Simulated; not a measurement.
# Rh10La3H2, PBE: a self-consistent calculation at fixed positions

Program: an electronic-structure code (development build), plane waves with its own PAW datasets. The cell is a slab in vacuum. It was generated, and needn't be a real material.

## Input

Lengths are in Å, energies in eV and positions fractional. Keys for the starting density, mixing and convergence are left out.

```yaml
crystal:
  lattice:
    - [7.392493, 0.0, 0.0]
    - [1.929723, -5.635038, 0.0]
    - [0.0, 0.0, 21.88584851]
  atoms:
    - { symbol: Rh, position: [0.643151, 0.657554, 0.50144792] }
    - { symbol: Rh, position: [0.504176, 0.31815, 0.41791163] }
    - { symbol: Rh, position: [0.899403, 0.819093, 0.54313183] }
    - { symbol: Rh, position: [0.524079, 0.020933, 0.60981844] }
    - { symbol: La, position: [0.49789, 0.754945, 0.38837882] }
    - { symbol: La, position: [0.625334, 0.218506, 0.51371522] }
    - { symbol: Rh, position: [0.823033, 0.866953, 0.42646055] }
    - { symbol: Rh, position: [0.442374, 0.530964, 0.61162118] }
    - { symbol: Rh, position: [0.283606, 0.112542, 0.48198625] }
    - { symbol: Rh, position: [0.970333, 0.323552, 0.54829023] }
    - { symbol: La, position: [0.24319, 0.899982, 0.57926391] }
    - { symbol: H, position: [0.946309, 0.582295, 0.48463725] }
    - { symbol: H, position: [0.217591, 0.379234, 0.42247825] }
    - { symbol: Rh, position: [0.234014, 0.610291, 0.50369305] }
    - { symbol: Rh, position: [0.948573, 0.35439, 0.41115549] }
kpoints:
  mp_grid: { grid: [3, 3, 1], shift: [0.5, 0.0, 0.0] }
magnetization:
  spin_polarized: false
scf:
  occupations: { method: fermi_dirac }
  lower_state_search: "off"
hamiltonian:
  pseudopotentials: { kind: paw }
  xc: pbe
efield:
  axis: 3
  dipole_correction: true
  amplitude: 0.242
basis:
  ecutwfc: 420
```

## Result

- Free energy: -82801.1171 eV per cell, -5520.0745 eV per atom (its zero depends on the PAW datasets)
- Energy extrapolated to zero smearing: -82800.7466 eV per cell
- Valence electrons: 205
- k-points at the start of the run: 5
- Spin: not polarised

Electrons near each atom are the smooth valence density's integral over a sphere (radii in Å: Rh 1.40, La 1.40, H 0.66). The spheres may overlap, only waves up to 11 Å⁻¹ are summed, and the values aren't ionic charges.

| Atom | Electrons |
|---|---|
| Rh 1 | 16.34 |
| Rh 2 | 16.56 |
| Rh 3 | 16.39 |
| Rh 4 | 16.21 |
| La 5 | 8.39 |
| La 6 | 8.95 |
| Rh 7 | 16.13 |
| Rh 8 | 16.32 |
| Rh 9 | 16.32 |
| Rh 10 | 16.11 |
| La 11 | 9.11 |
| H 12 | 0.61 |
| H 13 | 0.58 |
| Rh 14 | 16.34 |
| Rh 15 | 15.84 |

Long-wave Fourier components of the smooth valence density, as its integral over the cell times exp(-iG·r), in electrons:

| h k l | d, Å | Re | Im |
|---|---|---|---|
| 0 0 1 | 21.886 | -183 | 3.54 |
| 0 0 2 | 10.943 | 126 | -4.75 |
| 0 0 3 | 7.295 | -58.5 | 2.98 |
| 1 0 0 | 6.994 | -21.0 | 6.49 |
| 1 0 1 | 6.662 | 23.4 | -14.7 |
| 1 0 -1 | 6.662 | 4.53 | 3.35 |
| 1 0 2 | 5.893 | -11.9 | 14.7 |
| 1 0 -2 | 5.893 | 17.3 | -8.08 |
| 0 1 0 | 5.635 | -6.82 | 3.49 |
| 0 0 4 | 5.471 | 4.38 | -0.05 |
| 0 1 1 | 5.457 | -0.13 | 1.28 |
| 0 1 -1 | 5.457 | 12.9 | -8.32 |
| 1 1 0 | 5.308 | -10.7 | 2.55 |
| 1 1 1 | 5.158 | 8.69 | 2.09 |

This state isn't known to be the ground state.
